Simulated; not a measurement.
# K2Cl2B2F8, r2SCAN: a self-consistent calculation at fixed positions

Program: an electronic-structure code (development build), plane waves with its own PAW datasets. The cell is a known structure type with other elements put in, at an estimated volume, with no exact symmetry. It was generated, and needn't be a real material.

## Input

Lengths are in Å, energies in eV and positions fractional. Keys for the starting density, mixing and convergence are left out.

```yaml
crystal:
  lattice:
    - [5.17601341, -0.05794217, -0.1251979]
    - [-0.10363839, 9.26975175, -0.00284828]
    - [-0.11336748, -0.00144245, 4.4738434]
  atoms:
    - { symbol: K, position: [2.0e-05, 0.702489, 0.982552] }
    - { symbol: K, position: [0.498937, 0.299432, 0.476191] }
    - { symbol: Cl, position: [0.496993, 0.521128, 0.989269] }
    - { symbol: Cl, position: [0.002995, 0.48089, 0.485671] }
    - { symbol: B, position: [0.49771, 0.867924, 0.402983] }
    - { symbol: B, position: [0.998477, 0.133251, 0.901383] }
    - { symbol: F, position: [0.496774, 0.857809, 0.105362] }
    - { symbol: F, position: [0.996896, 0.143589, 0.604191] }
    - { symbol: F, position: [0.280656, 0.797372, 0.47284] }
    - { symbol: F, position: [0.221309, 0.200914, 0.964643] }
    - { symbol: F, position: [0.720725, 0.798707, 0.468065] }
    - { symbol: F, position: [0.776371, 0.199326, 0.96477] }
    - { symbol: F, position: [0.498421, 0.008214, 0.480184] }
    - { symbol: F, position: [0.004467, 0.990906, 0.975216] }
kpoints:
  mp_grid: { grid: [4, 2, 4], shift: [0.5, 0.0, 0.5] }
magnetization:
  spin_polarized: false
scf:
  occupations: { method: fermi_dirac, width: 0.0123 }
  lower_state_search: "off"
hamiltonian:
  pseudopotentials: { kind: paw }
  xc: r2scan
basis:
  ecutwfc: 500
```

## Result

- Free energy: -12053.5648 eV per cell, -860.9689 eV per atom (its zero depends on the PAW datasets)
- Energy extrapolated to zero smearing: -12053.5564 eV per cell
- Valence electrons: 94
- k-points at the start of the run: 16
- Spin: not polarised

Electrons near each atom are the smooth valence density's integral over a sphere (radii in Å: K 1.40, Cl 1.28, B 1.15, F 0.96). The spheres may overlap, only waves up to 11 Å⁻¹ are summed, and the values aren't ionic charges.

| Atom | Electrons |
|---|---|
| K 1 | 7.84 |
| K 2 | 7.84 |
| Cl 3 | 5.97 |
| Cl 4 | 5.97 |
| B 5 | 7.30 |
| B 6 | 7.31 |
| F 7 | 6.88 |
| F 8 | 6.88 |
| F 9 | 6.91 |
| F 10 | 6.91 |
| F 11 | 6.88 |
| F 12 | 6.89 |
| F 13 | 6.87 |
| F 14 | 6.86 |

Long-wave Fourier components of the smooth valence density, as its integral over the cell times exp(-iG·r), in electrons:

| h k l | d, Å | Re | Im |
|---|---|---|---|
| 0 1 0 | 9.268 | 16.4 | 0.15 |
| 1 0 0 | 5.170 | -0.20 | -0.49 |
| 0 2 0 | 4.634 | -12.3 | -0.13 |
| 1 -1 0 | 4.559 | -0.26 | 4.84 |
| 1 1 0 | 4.473 | 0.21 | -4.70 |
| 0 0 1 | 4.470 | -0.12 | 0.24 |
| 0 1 -1 | 4.028 | -10.1 | -4.16 |
| 0 1 1 | 4.024 | 10.4 | -3.17 |
| 1 -2 0 | 3.490 | -0.34 | 19.4 |
| 1 0 -1 | 3.467 | 11.6 | -12.1 |
| 1 2 0 | 3.413 | 0.32 | -19.7 |
| 1 0 1 | 3.301 | 11.4 | 11.5 |
| 1 -1 -1 | 3.262 | 12.7 | -7.59 |
| 1 1 -1 | 3.233 | 12.2 | -7.35 |

This state isn't known to be the ground state.
